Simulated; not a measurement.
# Pr2Cs2Hg2Se6, PBE +U: a self-consistent calculation at fixed positions

Program: an electronic-structure code (development build), plane waves with its own PAW datasets. The cell is a slab in vacuum. It was generated, and needn't be a real material.

## Input

Lengths are in Å, energies in eV and positions fractional. Keys for the starting density, mixing and convergence are left out.

```yaml
crystal:
  lattice:
    - [8.269282, 0.0, 0.0]
    - [-0.404278, -11.395833, 0.0]
    - [0.0, 0.0, 20.95120714]
  atoms:
    - { symbol: Pr, position: [0.03113, 0.996733, 0.50233691], spin: 2.0 }
    - { symbol: Pr, position: [0.082915, 0.531555, 0.51550425], spin: 2.0 }
    - { symbol: Cs, position: [0.607828, 0.784216, 0.56540654] }
    - { symbol: Cs, position: [0.572987, 0.270962, 0.45544317] }
    - { symbol: Hg, position: [0.921452, 0.756272, 0.41807325] }
    - { symbol: Hg, position: [0.048596, 0.270246, 0.40570455] }
    - { symbol: Se, position: [0.212112, 0.748929, 0.5042025] }
    - { symbol: Se, position: [0.951997, 0.289248, 0.52929047] }
    - { symbol: Se, position: [0.766638, 0.927152, 0.42134831] }
    - { symbol: Se, position: [0.35403, 0.474657, 0.59429545] }
    - { symbol: Se, position: [0.346789, 0.081361, 0.58064606] }
    - { symbol: Se, position: [0.799169, 0.58862, 0.43533129] }
kpoints:
  mp_grid: { grid: [2, 2, 1], shift: [0.0, 0.0, 0.0] }
magnetization:
  spin_polarized: true
scf:
  occupations: { method: gaussian, width: 0.0814 }
hamiltonian:
  pseudopotentials: { kind: paw }
  xc: pbe
  hubbard:
    sites: [{ species: Pr, l: f, u_eff: 2.41 }]
    projectors: all-electron-ortho-atomic
efield:
  axis: 3
  dipole_correction: true
  amplitude: 0.143
basis:
  ecutwfc: 420
```

## Result

- Free energy: -85656.3369 eV per cell, -7138.0281 eV per atom (its zero depends on the PAW datasets)
- Energy extrapolated to zero smearing: -85656.3301 eV per cell
- Valence electrons: 180
- k-points at the start of the run: 4
- Spin: collinear
- Total spin moment of the cell: about 2.0 μB

Electrons near each atom are the smooth valence density's integral over a sphere (radii in Å: Pr 1.40, Cs 1.40, Hg 1.40, Se 1.40). The spheres may overlap, only waves up to 11 Å⁻¹ are summed, and the values aren't ionic charges. The spin moments are the program's own, from other spheres that don't overlap.

| Atom | Electrons | Spin moment, μB |
|---|---|---|
| Pr 1 | 10.29 | 2.20 |
| Pr 2 | 10.40 | 2.01 |
| Cs 3 | 6.67 | -0.01 |
| Cs 4 | 6.67 | -0.01 |
| Hg 5 | 18.95 | -0.01 |
| Hg 6 | 18.52 | -0.04 |
| Se 7 | 15.00 | -0.08 |
| Se 8 | 14.93 | -0.23 |
| Se 9 | 15.10 | -0.05 |
| Se 10 | 14.78 | -0.52 |
| Se 11 | 14.71 | -0.68 |
| Se 12 | 15.37 | -0.03 |

Long-wave Fourier components of the smooth valence density, as its integral over the cell times exp(-iG·r), in electrons:

| h k l | d, Å | Re | Im |
|---|---|---|---|
| 0 0 1 | 20.951 | -162 | -12.3 |
| 0 1 0 | 11.396 | -5.87 | 7.90 |
| 0 0 2 | 10.476 | 116 | 20.2 |
| 0 1 1 | 10.011 | 12.6 | -11.6 |
| 0 1 -1 | 10.011 | -2.27 | -5.29 |
| 1 0 0 | 8.264 | 48.6 | -1.97 |
| 0 1 2 | 7.712 | -17.3 | 14.1 |
| 0 1 -2 | 7.712 | 10.4 | 4.90 |
| 1 0 1 | 7.688 | -19.4 | -24.5 |
| 1 0 -1 | 7.688 | -71.6 | 28.5 |
| 0 0 3 | 6.984 | -56.3 | -21.4 |
| 1 -1 0 | 6.806 | 12.1 | 5.92 |
| 1 1 0 | 6.580 | -21.9 | 5.62 |
| 1 0 2 | 6.488 | -7.48 | 40.2 |

This state isn't known to be the ground state. An open f shell has many self-consistent states, and a run often ends in a higher one.
